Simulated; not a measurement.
# Si4HgIn2, RPBE: a self-consistent calculation at fixed positions

Program: an electronic-structure code (development build), plane waves with its own PAW datasets. The cell is a known structure type with other elements put in, at an estimated volume. It was generated, and needn't be a real material.

## Input

Lengths are in Å, energies in eV and positions fractional. Keys for the starting density, mixing and convergence are left out.

```yaml
crystal:
  lattice:
    - [0.0, 5.246265, 0.0]
    - [5.246265, 0.0, 0.0]
    - [2.623133, 2.623133, -5.370049]
  atoms:
    - { symbol: Si, position: [0.367, 0.407, 0.726] }
    - { symbol: Si, position: [0.593, 0.093, 0.274] }
    - { symbol: Si, position: [0.907, 0.867, 0.726] }
    - { symbol: Si, position: [0.133, 0.633, 0.274] }
    - { symbol: Hg, position: [0.0, 0.0, 0.0] }
    - { symbol: In, position: [0.75, 0.25, 0.5] }
    - { symbol: In, position: [0.5, 0.5, 0.0] }
kpoints:
  mp_grid: { grid: [4, 4, 4], shift: [0.0, 0.0, 0.5] }
magnetization:
  spin_polarized: false
scf:
  occupations: { method: fermi_dirac }
  lower_state_search: "off"
hamiltonian:
  pseudopotentials: { kind: paw }
  xc: rpbe
basis:
  ecutwfc: 420
```

## Result

- Free energy: -27586.8628 eV per cell, -3940.9804 eV per atom (its zero depends on the PAW datasets)
- Energy extrapolated to zero smearing: -27586.8028 eV per cell
- Valence electrons: 62
- k-points at the start of the run: 12
- Spin: not polarised

Electrons near each atom are the smooth valence density's integral over a sphere (radii in Å: Si 1.40, Hg 1.40, In 1.40). The spheres may overlap, only waves up to 11 Å⁻¹ are summed, and the values aren't ionic charges.

| Atom | Electrons |
|---|---|
| Si 1 | 3.47 |
| Si 2 | 3.47 |
| Si 3 | 3.47 |
| Si 4 | 3.47 |
| Hg 5 | 19.05 |
| In 6 | 12.10 |
| In 7 | 12.02 |

Long-wave Fourier components of the smooth valence density, as its integral over the cell times exp(-iG·r), in electrons:

| h k l | d, Å | Re | Im |
|---|---|---|---|
| 0 0 1 | 5.370 | 15.4 | 0.00 |
| 0 1 0 | 4.714 | 6.09 | -9.25 |
| 1 0 0 | 4.714 | 6.09 | 9.25 |
| 0 1 1 | 4.714 | 6.09 | 9.25 |
| 1 0 1 | 4.714 | 6.09 | -9.25 |
| 1 1 1 | 3.710 | 14.4 | 0.00 |
| 1 -1 0 | 3.710 | 14.4 | 0.00 |
| 1 1 0 | 3.052 | 27.9 | 4.26 |
| 1 1 2 | 3.052 | 27.9 | -4.26 |
| 1 -1 1 | 3.052 | 27.9 | 4.26 |
| 1 -1 -1 | 3.052 | 27.9 | -4.26 |
| 0 1 2 | 2.957 | 4.82 | -7.77 |
| 0 1 -1 | 2.957 | 4.82 | 7.77 |
| 1 0 2 | 2.957 | 4.82 | 7.77 |

This state isn't known to be the ground state.
